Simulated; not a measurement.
# Bi2K6, PBE with spin-orbit coupling: a self-consistent calculation at fixed positions

Program: an electronic-structure code (development build), plane waves with its own PAW datasets. The cell matches entry 1010295 of the Crystallography Open Database, at 1.036 times its volume per atom.

## Input

Lengths are in Å, energies in eV and positions fractional. Keys for the starting density, mixing and convergence are left out.

```yaml
crystal:
  lattice:
    - [3.125763, 5.413976, 0.0]
    - [-3.125763, 5.413976, 0.0]
    - [0.0, 0.0, 11.063118]
  atoms:
    - { symbol: Bi, position: [0.3333, 0.3334, 0.25] }
    - { symbol: Bi, position: [0.6666, 0.6667, 0.75] }
    - { symbol: K, position: [0.0, 0.0, 0.25] }
    - { symbol: K, position: [0.0, 0.0, 0.75] }
    - { symbol: K, position: [0.3333, 0.3334, 0.583] }
    - { symbol: K, position: [0.6666, 0.6667, 0.083] }
    - { symbol: K, position: [0.3333, 0.3334, 0.917] }
    - { symbol: K, position: [0.6667, 0.6667, 0.417] }
kpoints:
  mp_grid: { grid: [4, 4, 2], shift: [0.0, 0.0, 0.0] }
magnetization:
  noncollinear: true
  spin_orbit: true
scf:
  occupations: { method: methfessel_paxton, width: 0.0268 }
hamiltonian:
  pseudopotentials: { kind: paw_fr }
  xc: pbe
basis:
  ecutwfc: 420
```

## Result

- Free energy: -34106.7690 eV per cell, -4263.3461 eV per atom (its zero depends on the PAW datasets)
- Energy extrapolated to zero smearing: -34106.7689 eV per cell
- Valence electrons: 84
- k-points at the start of the run: 20
- Spin: spinor wavefunctions, with every site's spin moment under 0.01 μB

Electrons near each atom are the smooth valence density's integral over a sphere (radii in Å: Bi 1.40, K 1.40). The spheres may overlap, only waves up to 11 Å⁻¹ are summed, and the values aren't ionic charges.

| Atom | Electrons |
|---|---|
| Bi 1 | 12.91 |
| Bi 2 | 12.91 |
| K 3 | 7.84 |
| K 4 | 7.84 |
| K 5 | 7.82 |
| K 6 | 7.82 |
| K 7 | 7.82 |
| K 8 | 7.82 |

Long-wave Fourier components of the smooth valence density, as its integral over the cell times exp(-iG·r), in electrons:

| h k l | d, Å | Re | Im |
|---|---|---|---|
| 0 0 2 | 5.532 | -24.9 | 0.00 |
| 0 1 0 | 5.414 | -12.4 | 0.01 |
| 1 0 0 | 5.414 | -12.4 | -0.01 |
| 1 1 0 | 5.414 | -12.4 | 0.00 |
| 0 1 1 | 4.863 | -8.49 | 0.00 |
| 0 1 -1 | 4.863 | 8.49 | 0.00 |
| 1 0 1 | 4.863 | -8.50 | -0.01 |
| 1 0 -1 | 4.863 | 8.49 | 0.00 |
| 1 1 1 | 4.863 | 8.50 | 0.00 |
| 1 1 -1 | 4.863 | -8.49 | 0.00 |
| 0 1 2 | 3.869 | -8.31 | 0.00 |
| 0 1 -2 | 3.869 | -8.31 | 0.00 |
| 1 0 2 | 3.869 | -8.31 | 0.01 |
| 1 0 -2 | 3.869 | -8.30 | 0.00 |

This state isn't known to be the ground state.
